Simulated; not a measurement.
# Ti5Se8Co, PBE: a self-consistent calculation at fixed positions

Program: an electronic-structure code (development build), plane waves with its own PAW datasets. The cell is a known structure type with other elements put in, at an estimated volume. It was generated, and needn't be a real material.

## Input

Lengths are in Å, energies in eV and positions fractional. Keys for the starting density, mixing and convergence are left out.

```yaml
crystal:
  lattice:
    - [0.0, 3.504544, 0.0]
    - [9.179943, -1.752272, 0.0]
    - [2.174179, 0.0, -8.636647]
  atoms:
    - { symbol: Ti, position: [0.154, 0.308, 0.5061] }
    - { symbol: Ti, position: [0.846, 0.692, 0.4939] }
    - { symbol: Ti, position: [0.7919, 0.5838, 0.849] }
    - { symbol: Ti, position: [0.2081, 0.4162, 0.151] }
    - { symbol: Se, position: [0.6606, 0.3212, 0.9993] }
    - { symbol: Se, position: [0.3394, 0.6788, 0.0007] }
    - { symbol: Se, position: [0.9268, 0.8536, 0.6767] }
    - { symbol: Se, position: [0.0732, 0.1464, 0.3233] }
    - { symbol: Ti, position: [0.5, 0.0, 0.5] }
    - { symbol: Se, position: [0.2584, 0.5168, 0.6618] }
    - { symbol: Se, position: [0.7416, 0.4832, 0.3382] }
    - { symbol: Se, position: [0.586, 0.172, 0.6838] }
    - { symbol: Se, position: [0.414, 0.828, 0.3162] }
    - { symbol: Co, position: [0.0, 0.0, 0.0] }
kpoints:
  mp_grid: { grid: [5, 2, 2], shift: [0.5, 0.0, 0.0] }
magnetization:
  spin_polarized: false
scf:
  occupations: { method: fermi_dirac, width: 0.0433 }
  lower_state_search: "off"
hamiltonian:
  pseudopotentials: { kind: paw }
  xc: pbe
basis:
  ecutwfc: 420
```

## Result

- Free energy: -61387.4707 eV per cell, -4384.8193 eV per atom (its zero depends on the PAW datasets)
- Energy extrapolated to zero smearing: -61387.3892 eV per cell
- Valence electrons: 205
- k-points at the start of the run: 12
- Spin: not polarised

Electrons near each atom are the smooth valence density's integral over a sphere (radii in Å: Ti 1.40, Se 1.40, Co 1.39). The spheres may overlap, only waves up to 11 Å⁻¹ are summed, and the values aren't ionic charges.

| Atom | Electrons |
|---|---|
| Ti 1 | 11.14 |
| Ti 2 | 11.14 |
| Ti 3 | 11.14 |
| Ti 4 | 11.14 |
| Se 5 | 15.15 |
| Se 6 | 15.15 |
| Se 7 | 15.25 |
| Se 8 | 15.25 |
| Ti 9 | 11.16 |
| Se 10 | 15.26 |
| Se 11 | 15.26 |
| Se 12 | 15.13 |
| Se 13 | 15.13 |
| Co 14 | 15.72 |

Long-wave Fourier components of the smooth valence density, as its integral over the cell times exp(-iG·r), in electrons:

| h k l | d, Å | Re | Im |
|---|---|---|---|
| 0 1 0 | 8.902 | -10.4 | 0.00 |
| 0 0 1 | 8.637 | -15.5 | 0.00 |
| 0 1 1 | 7.129 | -16.7 | 0.00 |
| 0 1 -1 | 5.558 | -0.98 | 0.00 |
| 0 2 0 | 4.451 | 6.65 | 0.00 |
| 0 2 1 | 4.420 | 17.9 | 0.00 |
| 0 1 2 | 4.322 | -3.28 | 0.00 |
| 0 0 2 | 4.318 | 17.0 | 0.00 |
| 0 2 -1 | 3.614 | -9.65 | 0.00 |
| 0 2 2 | 3.565 | 7.59 | 0.00 |
| 0 1 -2 | 3.559 | 11.2 | 0.00 |
| 1 0 0 | 3.439 | 5.63 | 0.00 |
| 1 -1 0 | 3.439 | 5.63 | 0.00 |
| 1 0 1 | 3.248 | -10.5 | 0.00 |

This state isn't known to be the ground state.
